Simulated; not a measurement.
# Ge2Zn2P4Cd, a composed functional: a self-consistent calculation at fixed positions

Program: an electronic-structure code (development build), plane waves with its own PAW datasets. The cell is a crystal's, with a point defect. It was generated, and needn't be a real material.

## Input

Lengths are in Å, energies in eV and positions fractional. Keys for the starting density, mixing and convergence are left out.

```yaml
crystal:
  lattice:
    - [-0.00909, 5.851043, 0.023173]
    - [5.851079, -0.00909, 0.067352]
    - [2.854629, 2.898143, -5.65399]
  atoms:
    - { symbol: Ge, position: [0.505582, 0.501335, 0.036354] }
    - { symbol: Ge, position: [0.270608, 0.70541, 0.479195] }
    - { symbol: Zn, position: [0.012251, 0.002285, 0.982696] }
    - { symbol: Zn, position: [0.717446, 0.203685, 0.533165] }
    - { symbol: P, position: [0.371095, 0.396564, 0.794071] }
    - { symbol: P, position: [0.585081, 0.145472, 0.22663] }
    - { symbol: P, position: [0.882005, 0.854989, 0.749216] }
    - { symbol: P, position: [0.107088, 0.649266, 0.237694] }
    - { symbol: Cd, position: [0.705342, 0.62628, 0.410986] }
kpoints:
  mp_grid: { grid: [4, 4, 3], shift: [0.5, 0.0, 0.0] }
magnetization:
  spin_polarized: false
scf:
  occupations: { method: fermi_dirac }
  lower_state_search: "off"
hamiltonian:
  pseudopotentials: { kind: paw }
  xc:
    exchange: { pbe: { weight: 1.0, kappa: 1.289, mu: 0.251 } }
    correlation: lyp
total_charge: -2
basis:
  ecutwfc: 420
```

## Result

- Free energy: -26630.2804 eV per cell, -2958.9200 eV per atom (its zero depends on the PAW datasets)
- Energy extrapolated to zero smearing: -26630.2216 eV per cell
- Valence electrons: 94
- k-points at the start of the run: 24
- Spin: not polarised

Electrons near each atom are the smooth valence density's integral over a sphere (radii in Å: Ge 1.40, Zn 1.40, P 1.39, Cd 1.40). The spheres may overlap, only waves up to 11 Å⁻¹ are summed, and the values aren't ionic charges.

| Atom | Electrons |
|---|---|
| Ge 1 | 13.30 |
| Ge 2 | 13.15 |
| Zn 3 | 11.37 |
| Zn 4 | 11.43 |
| P 5 | 4.80 |
| P 6 | 4.75 |
| P 7 | 4.58 |
| P 8 | 5.12 |
| Cd 9 | 19.54 |

Long-wave Fourier components of the smooth valence density, as its integral over the cell times exp(-iG·r), in electrons:

| h k l | d, Å | Re | Im |
|---|---|---|---|
| 0 0 1 | 5.698 | -13.1 | -10.5 |
| 0 1 0 | 5.254 | -14.7 | 14.6 |
| 1 0 0 | 5.222 | -10.3 | 13.8 |
| 1 0 1 | 5.188 | 10.3 | -6.43 |
| 0 1 1 | 5.156 | 18.0 | -2.26 |
| 1 -1 0 | 4.144 | 15.2 | -5.15 |
| 1 1 1 | 4.130 | -0.27 | 8.98 |
| 1 1 0 | 3.380 | 30.1 | 1.23 |
| 1 -1 1 | 3.368 | 21.6 | 0.25 |
| 1 -1 -1 | 3.334 | 30.8 | 0.14 |
| 1 1 2 | 3.310 | 44.0 | -19.1 |
| 0 1 -1 | 3.220 | -0.73 | -19.4 |
| 1 0 -1 | 3.198 | 0.63 | -16.0 |
| 1 0 2 | 3.174 | -10.0 | 6.55 |

This state isn't known to be the ground state.
